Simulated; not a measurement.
# P2B2O8, PBE: a self-consistent calculation at fixed positions

Program: an electronic-structure code (development build), plane waves with its own PAW datasets. The cell is a slab in vacuum. It was generated, and needn't be a real material.

## Input

Lengths are in Å, energies in eV and positions fractional. Keys for the starting density, mixing and convergence are left out.

```yaml
crystal:
  lattice:
    - [4.576208, 0.0, 0.0]
    - [2.074917, 3.804883, 0.0]
    - [0.0, 0.0, 16.254954]
  atoms:
    - { symbol: P, position: [0.773632, 0.842205, 0.125842] }
    - { symbol: P, position: [0.359875, 0.561084, 0.353692] }
    - { symbol: B, position: [0.414335, 0.523999, 0.183599] }
    - { symbol: B, position: [0.012025, 0.228587, 0.409609] }
    - { symbol: O, position: [0.660616, 0.155384, 0.189213] }
    - { symbol: O, position: [0.247812, 0.871411, 0.413593] }
    - { symbol: O, position: [0.106713, 0.537347, 0.159178] }
    - { symbol: O, position: [0.687592, 0.25969, 0.38303] }
    - { symbol: O, position: [0.511924, 0.707787, 0.126015] }
    - { symbol: O, position: [0.083073, 0.428952, 0.351742] }
    - { symbol: O, position: [0.802067, 0.965072, 0.039084] }
    - { symbol: O, position: [0.395607, 0.66078, 0.26518] }
kpoints:
  mp_grid: { grid: [5, 5, 1], shift: [0.5, 0.5, 0.0] }
magnetization:
  spin_polarized: false
scf:
  occupations: { method: fermi_dirac, width: 0.0123 }
  lower_state_search: "off"
hamiltonian:
  pseudopotentials: { kind: paw }
  xc: pbe
basis:
  ecutwfc: 420
```

## Result

- Free energy: -6365.3600 eV per cell, -530.4467 eV per atom (its zero depends on the PAW datasets)
- Energy extrapolated to zero smearing: -6365.3553 eV per cell
- Valence electrons: 64
- k-points at the start of the run: 13
- Spin: not polarised

Electrons near each atom are the smooth valence density's integral over a sphere (radii in Å: P 1.39, B 1.15, O 0.95). The spheres may overlap, only waves up to 11 Å⁻¹ are summed, and the values aren't ionic charges.

| Atom | Electrons |
|---|---|
| P 1 | 9.27 |
| P 2 | 9.41 |
| B 3 | 5.38 |
| B 4 | 4.54 |
| O 5 | 6.01 |
| O 6 | 6.06 |
| O 7 | 6.03 |
| O 8 | 6.01 |
| O 9 | 6.02 |
| O 10 | 5.94 |
| O 11 | 5.71 |
| O 12 | 6.03 |

Long-wave Fourier components of the smooth valence density, as its integral over the cell times exp(-iG·r), in electrons:

| h k l | d, Å | Re | Im |
|---|---|---|---|
| 0 0 1 | 16.255 | 1.24 | -45.2 |
| 0 0 2 | 8.127 | -7.37 | -0.10 |
| 0 0 3 | 5.418 | -1.05 | -17.4 |
| 0 0 4 | 4.064 | -18.6 | 7.21 |
| 1 0 0 | 4.018 | -4.67 | -0.01 |
| 1 0 1 | 3.900 | -4.72 | 15.4 |
| 1 0 -1 | 3.900 | -0.04 | 4.54 |
| 1 1 0 | 3.824 | 10.4 | 7.14 |
| 0 1 0 | 3.805 | -4.57 | 5.11 |
| 1 1 1 | 3.722 | -0.88 | 1.26 |
| 1 1 -1 | 3.722 | -10.4 | 16.2 |
| 0 1 1 | 3.705 | 6.89 | 14.9 |
| 0 1 -1 | 3.705 | 0.60 | -0.75 |
| 1 0 2 | 3.602 | 14.5 | 9.59 |

This state isn't known to be the ground state.
